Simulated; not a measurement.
# Au2Li4Sb2, a composed functional: a self-consistent calculation at fixed positions

Program: an electronic-structure code (development build), plane waves with its own PAW datasets. The cell is strained, with displaced atoms. It was generated, and needn't be a real material.

## Input

Lengths are in Å, energies in eV and positions fractional. Keys for the starting density, mixing and convergence are left out.

```yaml
crystal:
  lattice:
    - [-6.272903, 3.137648, 3.136074]
    - [3.142281, 0.003668, 3.144066]
    - [3.141598, 3.143588, 0.004352]
  atoms:
    - { symbol: Au, position: [0.359699, 0.07035, 0.156525] }
    - { symbol: Au, position: [0.889069, 0.581938, 0.596924] }
    - { symbol: Li, position: [0.275062, 0.785051, 0.781713] }
    - { symbol: Li, position: [0.746932, 0.221816, 0.300204] }
    - { symbol: Sb, position: [0.979926, 0.1122, 0.980401] }
    - { symbol: Sb, position: [0.552224, 0.504679, 0.435341] }
    - { symbol: Li, position: [0.084198, 0.390102, 0.401368] }
    - { symbol: Li, position: [0.623543, 0.866674, 0.835166] }
kpoints:
  mp_grid: { grid: [3, 5, 5], shift: [0.5, 0.0, 0.0] }
magnetization:
  spin_polarized: false
scf:
  occupations: { method: fermi_dirac, width: 0.0443 }
  lower_state_search: "off"
hamiltonian:
  pseudopotentials: { kind: paw }
  xc: { exchange: { pbe: 0.26, b88: 0.74 }, correlation: pbesol }
basis:
  ecutwfc: 420
```

## Result

- Free energy: -40229.9450 eV per cell, -5028.7431 eV per atom (its zero depends on the PAW datasets)
- Energy extrapolated to zero smearing: -40229.9423 eV per cell
- Valence electrons: 80
- k-points at the start of the run: 38
- Spin: not polarised

Electrons near each atom are the smooth valence density's integral over a sphere (radii in Å: Au 1.40, Li 1.40, Sb 1.40). The spheres may overlap, only waves up to 11 Å⁻¹ are summed, and the values aren't ionic charges.

| Atom | Electrons |
|---|---|
| Au 1 | 17.96 |
| Au 2 | 18.66 |
| Li 3 | 2.94 |
| Li 4 | 3.14 |
| Sb 5 | 14.01 |
| Sb 6 | 13.49 |
| Li 7 | 3.09 |
| Li 8 | 3.11 |

Long-wave Fourier components of the smooth valence density, as the integral over the cell of the density times exp(-iG·r), in electrons:

| h k l | d, Å | Re | Im |
|---|---|---|---|
| 1 0 0 | 7.246 | 2.77 | 4.29 |
| 1 -1 -1 | 3.790 | 7.01 | 15.7 |
| 0 1 0 | 3.789 | -1.40 | -5.43 |
| 0 0 1 | 3.788 | -3.76 | -5.84 |
| 0 1 1 | 3.631 | 22.0 | -22.3 |
| 1 -1 0 | 3.626 | 3.93 | -17.1 |
| 1 0 -1 | 3.625 | 13.9 | -29.8 |
| 2 0 0 | 3.623 | 15.0 | 19.6 |
| 1 0 1 | 3.141 | -6.21 | 1.27 |
| 1 1 0 | 3.141 | -6.71 | -16.6 |
| 2 -1 -1 | 3.139 | -10.5 | 5.19 |
| 1 1 1 | 2.885 | 0.89 | -3.64 |
| 2 -1 0 | 2.880 | -6.13 | 11.2 |
| 2 0 -1 | 2.879 | -1.84 | 3.62 |

This state isn't known to be the ground state.
